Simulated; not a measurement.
# O4Os, a composed functional: a self-consistent calculation at fixed positions

Program: an electronic-structure code (development build), plane waves with its own PAW datasets. The cell is disordered. It was generated, and needn't be a real material.

## Input

Lengths are in Å, energies in eV and positions fractional. Keys for the starting density, mixing and convergence are left out.

```yaml
crystal:
  lattice:
    - [4.808486, -1.077626, 0.14285]
    - [-0.183008, 3.847142, -0.10929]
    - [0.375766, -0.087349, 4.682456]
  atoms:
    - { symbol: O, position: [0.705871, 0.127735, 0.159544] }
    - { symbol: O, position: [0.635261, 0.124448, 0.643833] }
    - { symbol: O, position: [0.752192, 0.651436, 0.409568] }
    - { symbol: O, position: [0.174042, 0.974906, 0.545779] }
    - { symbol: Os, position: [0.291638, 0.483039, 0.021713] }
kpoints:
  mp_grid: { grid: [4, 5, 4], shift: [0.0, 0.5, 0.0] }
magnetization:
  spin_polarized: false
scf:
  occupations: { method: fermi_dirac }
  lower_state_search: "off"
hamiltonian:
  pseudopotentials: { kind: paw }
  xc:
    exchange: { pbe: { weight: 1.0, kappa: 0.634, mu: 0.1475 } }
    correlation: pbe
basis:
  ecutwfc: 420
```

## Result

- Free energy: -13490.1394 eV per cell, -2698.0279 eV per atom (its zero depends on the PAW datasets)
- Energy extrapolated to zero smearing: -13489.9542 eV per cell
- Valence electrons: 40
- k-points at the start of the run: 42
- Spin: not polarised

Electrons near each atom are the smooth valence density's integral over a sphere (radii in Å: O 0.95, Os 1.40). The spheres may overlap, only waves up to 11 Å⁻¹ are summed, and the values aren't ionic charges.

| Atom | Electrons |
|---|---|
| O 1 | 5.11 |
| O 2 | 5.07 |
| O 3 | 5.07 |
| O 4 | 5.10 |
| Os 5 | 13.74 |

Long-wave Fourier components of the smooth valence density, as its integral over the cell times exp(-iG·r), in electrons:

| h k l | d, Å | Re | Im |
|---|---|---|---|
| 1 0 0 | 4.729 | -5.54 | -2.28 |
| 0 0 1 | 4.668 | 2.19 | -3.25 |
| 0 1 0 | 3.714 | -1.81 | -3.32 |
| 1 0 1 | 3.504 | -0.17 | -9.71 |
| 1 -1 0 | 3.382 | 0.12 | 4.62 |
| 1 0 -1 | 3.166 | -6.47 | -8.22 |
| 0 1 -1 | 2.938 | -12.0 | -7.77 |
| 0 1 1 | 2.876 | -9.25 | -0.71 |
| 1 -1 1 | 2.868 | 1.89 | 12.5 |
| 1 -1 -1 | 2.626 | -2.55 | 15.2 |
| 1 1 0 | 2.608 | 2.45 | 9.37 |
| 2 0 0 | 2.364 | -14.7 | -4.51 |
| 0 0 2 | 2.334 | 8.46 | -7.02 |
| 1 1 1 | 2.317 | 2.64 | 10.9 |

This state isn't known to be the ground state.
